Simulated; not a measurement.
# LuFeO2, HSE06: a self-consistent calculation at fixed positions

Program: an electronic-structure code (development build), plane waves with its own PAW datasets. The cell is a known structure type with other elements put in, at an estimated volume. It was generated, and needn't be a real material.

## Input

Lengths are in Å, energies in eV and positions fractional. Keys for the starting density, mixing and convergence are left out.

```yaml
crystal:
  lattice:
    - [3.834384, 0.0, 0.0]
    - [0.0, 3.834384, 0.0]
    - [0.0, 0.0, 3.305701]
  atoms:
    - { symbol: Lu, position: [0.5, 0.5, 0.5] }
    - { symbol: Fe, position: [0.0, 0.0, 0.0], spin: 4.0 }
    - { symbol: O, position: [0.5, 0.0, 0.0] }
    - { symbol: O, position: [0.0, 0.5, 0.0] }
kpoints:
  mp_grid: { grid: [5, 5, 5], shift: [0, 0, 0] }
magnetization:
  spin_polarized: true
scf:
  occupations: { method: fermi_dirac, width: 0.0219 }
hamiltonian:
  pseudopotentials: { kind: paw }
  xc: hse06
basis:
  ecutwfc: 420
```

## Result

- Free energy: -20348.7654 eV per cell, -5087.1914 eV per atom (its zero depends on the PAW datasets)
- Energy extrapolated to zero smearing: -20348.7651 eV per cell
- Valence electrons: 53
- k-points at the start of the run: 18
- Spin: collinear
- Total spin moment of the cell: about 3.3 μB

Electrons near each atom are the smooth valence density's integral over a sphere (radii in Å: Lu 1.40, Fe 1.40, O 0.95). The spheres may overlap, only waves up to 11 Å⁻¹ are summed, and the values aren't ionic charges. The spin moments are the program's own, from other spheres that don't overlap.

| Atom | Electrons | Spin moment, μB |
|---|---|---|
| Lu 1 | 22.72 | -0.03 |
| Fe 2 | 16.40 | 3.06 |
| O 3 | 5.79 | 0.08 |
| O 4 | 5.79 | 0.08 |

Long-wave Fourier components of the smooth valence density, as its integral over the cell times exp(-iG·r), in electrons:

| h k l | d, Å | Re | Im |
|---|---|---|---|
| 0 1 0 | 3.834 | -6.47 | 0.00 |
| 1 0 0 | 3.834 | -6.47 | 0.00 |
| 0 0 1 | 3.306 | 3.34 | 0.00 |
| 1 1 0 | 2.711 | 18.4 | 0.00 |
| 1 -1 0 | 2.711 | 18.6 | 0.00 |
| 0 1 1 | 2.504 | 25.4 | 0.00 |
| 0 1 -1 | 2.504 | 25.4 | 0.00 |
| 1 0 1 | 2.504 | 25.4 | 0.00 |
| 1 0 -1 | 2.504 | 25.4 | 0.00 |
| 1 1 1 | 2.096 | -10.9 | 0.00 |
| 1 1 -1 | 2.096 | -10.9 | 0.00 |
| 1 -1 1 | 2.096 | -10.8 | 0.00 |
| 1 -1 -1 | 2.096 | -10.8 | 0.00 |
| 0 2 0 | 1.917 | 25.9 | 0.00 |

This state isn't known to be the ground state. A hybrid can settle in a wrong state on a partly filled d or f shell, so these values are doubtful.
